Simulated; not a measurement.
# O7FN, a composed functional: a self-consistent calculation at fixed positions

Program: an electronic-structure code (development build), plane waves with its own PAW datasets. The cell is a crystal's, with a point defect. It was generated, and needn't be a real material.

## Input

Lengths are in Å, energies in eV and positions fractional. Keys for the starting density, mixing and convergence are left out.

```yaml
crystal:
  lattice:
    - [0.023877, 3.454545, 0.079846]
    - [3.516701, 0.023877, 0.032087]
    - [1.707551, 1.583092, -6.849255]
  atoms:
    - { symbol: O, position: [0.336559, 0.307536, 0.876807] }
    - { symbol: O, position: [0.680027, 0.17704, 0.120767] }
    - { symbol: O, position: [0.800727, 0.806778, 0.885702] }
    - { symbol: F, position: [0.17196, 0.689574, 0.115151] }
    - { symbol: O, position: [0.738349, 0.268487, 0.497133] }
    - { symbol: O, position: [0.279376, 0.743806, 0.497336] }
    - { symbol: O, position: [0.191643, 0.169238, 0.647295] }
    - { symbol: O, position: [0.834848, 0.811523, 0.351686] }
    - { symbol: "N", position: [0.465401, 0.512441, 0.010508] }
kpoints:
  mp_grid: { grid: [5, 5, 3], shift: [0.0, 0.5, 0.0] }
magnetization:
  spin_polarized: false
scf:
  occupations: { method: fermi_dirac, width: 0.014 }
  lower_state_search: "off"
hamiltonian:
  pseudopotentials: { kind: paw }
  xc: { exchange: { rpbe: 0.26, b88: 0.74 }, correlation: lda }
total_charge: -1
basis:
  ecutwfc: 420
```

## Result

- Free energy: -5207.6713 eV per cell, -578.6301 eV per atom (its zero depends on the PAW datasets)
- Energy extrapolated to zero smearing: -5207.6668 eV per cell
- Valence electrons: 55
- k-points at the start of the run: 38
- Spin: not polarised

Electrons near each atom are the smooth valence density's integral over a sphere (radii in Å: O 0.95, F 0.96, N 1.02). The spheres may overlap, only waves up to 11 Å⁻¹ are summed, and the values aren't ionic charges.

| Atom | Electrons |
|---|---|
| O 1 | 5.59 |
| O 2 | 5.54 |
| O 3 | 5.49 |
| F 4 | 6.85 |
| O 5 | 5.24 |
| O 6 | 5.24 |
| O 7 | 5.21 |
| O 8 | 5.24 |
| N 9 | 5.44 |

Long-wave Fourier components of the smooth valence density, as its integral over the cell times exp(-iG·r), in electrons:

| h k l | d, Å | Re | Im |
|---|---|---|---|
| 0 0 1 | 6.899 | 3.87 | -1.08 |
| 0 0 2 | 3.450 | 11.6 | -1.07 |
| 0 1 0 | 3.422 | -0.04 | 1.52 |
| 0 1 1 | 3.393 | 2.44 | 1.57 |
| 1 0 0 | 3.385 | -0.68 | -1.19 |
| 1 0 1 | 3.313 | 1.56 | -2.12 |
| 1 0 -1 | 2.823 | -9.02 | 0.65 |
| 0 1 -1 | 2.817 | -10.8 | 0.67 |
| 0 1 2 | 2.770 | -10.0 | 0.88 |
| 1 0 2 | 2.702 | -12.1 | -1.00 |
| 1 1 1 | 2.479 | 3.23 | 2.14 |
| 1 -1 0 | 2.447 | 1.13 | -1.21 |
| 1 1 0 | 2.368 | 5.10 | 11.1 |
| 1 -1 -1 | 2.321 | 3.98 | -9.77 |

This state isn't known to be the ground state.
